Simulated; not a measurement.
# Rh5B4La2, a composed functional: a self-consistent calculation at fixed positions

Program: an electronic-structure code (development build), plane waves with its own PAW datasets. The cell is a slab in vacuum. It was generated, and needn't be a real material.

## Input

Lengths are in Å, energies in eV and positions fractional. Keys for the starting density, mixing and convergence are left out.

```yaml
crystal:
  lattice:
    - [5.880948, 0.0, 0.0]
    - [-2.740827, 4.778316, 0.0]
    - [0.0, 0.0, 21.57678139]
  atoms:
    - { symbol: Rh, position: [0.464564, 0.881635, 0.46962433] }
    - { symbol: Rh, position: [0.492235, 0.39263, 0.46002797] }
    - { symbol: B, position: [0.679102, 0.247574, 0.39394198] }
    - { symbol: B, position: [0.314117, 0.604935, 0.39631859] }
    - { symbol: B, position: [0.297876, 0.988028, 0.52759747] }
    - { symbol: B, position: [0.689426, 0.718421, 0.52403405] }
    - { symbol: La, position: [0.996857, 0.918911, 0.40602524] }
    - { symbol: La, position: [0.000718, 0.351412, 0.52187921] }
    - { symbol: Rh, position: [0.482777, 0.340179, 0.60605802] }
    - { symbol: Rh, position: [0.488818, 0.857514, 0.59173901] }
    - { symbol: Rh, position: [0.964223, 0.820762, 0.59268786] }
kpoints:
  mp_grid: { grid: [4, 4, 1], shift: [0.5, 0.0, 0.0] }
magnetization:
  spin_polarized: false
scf:
  occupations: { method: gaussian, width: 0.0342 }
  lower_state_search: "off"
hamiltonian:
  pseudopotentials: { kind: paw }
  xc:
    exchange: { pbe: { weight: 1.0, kappa: 1.104, mu: 0.2509 } }
    correlation: pbesol
efield:
  axis: 3
  dipole_correction: true
  amplitude: -0.027
basis:
  ecutwfc: 420
```

## Result

- Free energy: -45424.5981 eV per cell, -4129.5089 eV per atom (its zero depends on the PAW datasets)
- Energy extrapolated to zero smearing: -45424.5939 eV per cell
- Valence electrons: 119
- k-points at the start of the run: 8
- Spin: not polarised

Electrons near each atom are the smooth valence density's integral over a sphere (radii in Å: Rh 1.40, B 1.15, La 1.40). The spheres may overlap, only waves up to 11 Å⁻¹ are summed, and the values aren't ionic charges.

| Atom | Electrons |
|---|---|
| Rh 1 | 16.85 |
| Rh 2 | 16.49 |
| B 3 | 2.33 |
| B 4 | 2.44 |
| B 5 | 3.20 |
| B 6 | 2.93 |
| La 7 | 8.17 |
| La 8 | 8.23 |
| Rh 9 | 16.01 |
| Rh 10 | 16.29 |
| Rh 11 | 16.27 |

Long-wave Fourier components of the smooth valence density, as its integral over the cell times exp(-iG·r), in electrons:

| h k l | d, Å | Re | Im |
|---|---|---|---|
| 0 0 1 | 21.577 | -104 | 14.3 |
| 0 0 2 | 10.788 | 66.6 | -21.7 |
| 0 0 3 | 7.192 | -21.9 | 18.3 |
| 0 0 4 | 5.394 | -13.6 | -4.97 |
| 1 0 0 | 5.101 | -31.6 | -3.23 |
| 1 0 1 | 4.965 | 27.7 | -1.50 |
| 1 0 -1 | 4.965 | 29.4 | 7.87 |
| 1 -1 0 | 4.915 | 7.85 | -10.9 |
| 1 -1 1 | 4.792 | -0.59 | 10.4 |
| 1 -1 -1 | 4.792 | -10.4 | 5.62 |
| 0 1 0 | 4.778 | 8.38 | 11.6 |
| 0 1 1 | 4.665 | -11.4 | -8.25 |
| 0 1 -1 | 4.665 | -2.87 | -11.8 |
| 1 0 2 | 4.612 | -19.0 | 1.95 |

This state isn't known to be the ground state.
